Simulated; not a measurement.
# HgF5Rb, PBE: a self-consistent calculation at fixed positions

Program: an electronic-structure code (development build), plane waves with its own PAW datasets. The cell is a known structure type with other elements put in, at an estimated volume. It was generated, and needn't be a real material.

## Input

Lengths are in Å, energies in eV and positions fractional. Keys for the starting density, mixing and convergence are left out.

```yaml
crystal:
  lattice:
    - [6.210302, 0.0, 0.0]
    - [0.036066, 5.585345, 0.0]
    - [-0.634043, -1.253346, 3.914128]
  atoms:
    - { symbol: Hg, position: [0.0, 0.0, 0.0] }
    - { symbol: F, position: [0.1389, 0.2717, 0.8031] }
    - { symbol: F, position: [0.8611, 0.7283, 0.1969] }
    - { symbol: F, position: [0.5, 0.5, 0.5] }
    - { symbol: F, position: [0.686, 0.1416, 0.8871] }
    - { symbol: F, position: [0.314, 0.8584, 0.1129] }
    - { symbol: Rb, position: [0.5, 0.5, 0.0] }
kpoints:
  mp_grid: { grid: [3, 4, 5], shift: [0.0, 0.5, 0.0] }
magnetization:
  spin_polarized: false
scf:
  occupations: { method: fermi_dirac }
  lower_state_search: "off"
hamiltonian:
  pseudopotentials: { kind: paw }
  xc: pbe
basis:
  ecutwfc: 420
```

## Result

- Free energy: -21116.2547 eV per cell, -3016.6078 eV per atom (its zero depends on the PAW datasets)
- Energy extrapolated to zero smearing: -21116.1769 eV per cell
- Valence electrons: 64
- k-points at the start of the run: 30
- Spin: not polarised

Electrons near each atom are the smooth valence density's integral over a sphere (radii in Å: Hg 1.40, F 0.96, Rb 1.40). The spheres may overlap, only waves up to 11 Å⁻¹ are summed, and the values aren't ionic charges.

| Atom | Electrons |
|---|---|
| Hg 1 | 18.35 |
| F 2 | 6.58 |
| F 3 | 6.58 |
| F 4 | 6.61 |
| F 5 | 6.60 |
| F 6 | 6.60 |
| Rb 7 | 7.78 |

Long-wave Fourier components of the smooth valence density, as its integral over the cell times exp(-iG·r), in electrons:

| h k l | d, Å | Re | Im |
|---|---|---|---|
| 1 0 0 | 6.132 | 6.85 | 0.00 |
| 0 1 0 | 5.319 | 9.90 | 0.00 |
| 1 -1 0 | 4.105 | 23.2 | 0.00 |
| 1 1 0 | 3.937 | 21.6 | 0.00 |
| 0 0 1 | 3.914 | 27.3 | 0.00 |
| 0 1 -1 | 3.744 | 2.85 | 0.00 |
| 1 0 -1 | 3.564 | 12.3 | 0.00 |
| 1 1 -1 | 3.384 | 14.1 | 0.00 |
| 1 0 1 | 3.086 | 14.3 | 0.00 |
| 2 0 0 | 3.066 | 12.7 | 0.00 |
| 1 -1 1 | 3.036 | -4.02 | 0.00 |
| 0 1 1 | 2.775 | 32.5 | 0.00 |
| 2 -1 0 | 2.706 | 14.2 | 0.00 |
| 1 -1 -1 | 2.665 | 13.3 | 0.00 |

This state isn't known to be the ground state.
